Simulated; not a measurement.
# SbSe4Na3, PBE0: a self-consistent calculation at fixed positions

Program: an electronic-structure code (development build), plane waves with its own PAW datasets. The cell is strained, with displaced atoms. It was generated, and needn't be a real material.

## Input

Lengths are in Å, energies in eV and positions fractional. Keys for the starting density, mixing and convergence are left out.

```yaml
crystal:
  lattice:
    - [-3.919557, 3.967484, 3.877249]
    - [3.909501, -3.912829, 3.812539]
    - [3.583362, 3.576634, -3.822594]
  atoms:
    - { symbol: Sb, position: [0.979146, 0.967749, 0.983241] }
    - { symbol: Se, position: [0.352269, 0.386268, 0.343458] }
    - { symbol: Se, position: [0.632202, 0.980595, 0.006191] }
    - { symbol: Se, position: [0.006023, 0.018772, 0.669477] }
    - { symbol: Se, position: [0.00548, 0.623705, 0.040011] }
    - { symbol: Na, position: [0.003346, 0.564144, 0.53593] }
    - { symbol: Na, position: [0.47469, 0.001592, 0.508531] }
    - { symbol: Na, position: [0.444185, 0.49289, 0.981424] }
kpoints:
  mp_grid: { grid: [2, 2, 2], shift: [0, 0, 0] }
magnetization:
  spin_polarized: false
scf:
  occupations: { method: fermi_dirac }
hamiltonian:
  pseudopotentials: { kind: paw }
  xc: pbe0
basis:
  ecutwfc: 420
```

## Result

The hybrid ran on the mesh above. Its free energy and density were then corrected to a 4×4×4 mesh, by adding the change that a PBE run showed between the two meshes.

- Free energy: -32834.9683 eV per cell, -4104.3710 eV per atom (its zero depends on the PAW datasets)
- Valence electrons: 106
- k-points at the start of the run: 8
- Spin: not polarised

Electrons near each atom are the smooth valence density's integral over a sphere (radii in Å: Sb 1.40, Se 1.40, Na 1.40). The spheres may overlap, only waves up to 11 Å⁻¹ are summed, and the values aren't ionic charges.

| Atom | Electrons |
|---|---|
| Sb 1 | 13.46 |
| Se 2 | 15.06 |
| Se 3 | 15.07 |
| Se 4 | 15.34 |
| Se 5 | 15.01 |
| Na 6 | 8.18 |
| Na 7 | 8.18 |
| Na 8 | 8.22 |

Long-wave Fourier components of the smooth valence density, as the integral over the cell of the density times exp(-iG·r), in electrons:

| h k l | d, Å | Re | Im |
|---|---|---|---|
| 1 -1 0 | 5.554 | 14.1 | 3.35 |
| 1 0 0 | 5.415 | 15.0 | -4.45 |
| 1 0 -1 | 5.363 | 15.1 | -1.23 |
| 0 1 0 | 5.354 | 11.9 | 5.81 |
| 0 1 -1 | 5.339 | 11.2 | -5.83 |
| 0 0 1 | 5.078 | 17.1 | 0.86 |
| 1 1 -1 | 3.845 | -6.82 | 1.16 |
| 1 -1 1 | 3.760 | 1.96 | 8.58 |
| 1 -1 -1 | 3.735 | 1.77 | 2.09 |
| 2 -1 0 | 3.192 | -0.54 | -32.3 |
| 2 0 -1 | 3.179 | -1.30 | -26.1 |
| 2 -1 -1 | 3.173 | 0.24 | -31.6 |
| 1 -2 1 | 3.159 | 4.75 | 28.1 |
| 1 -2 0 | 3.154 | -3.31 | 28.3 |

This state isn't known to be the ground state.
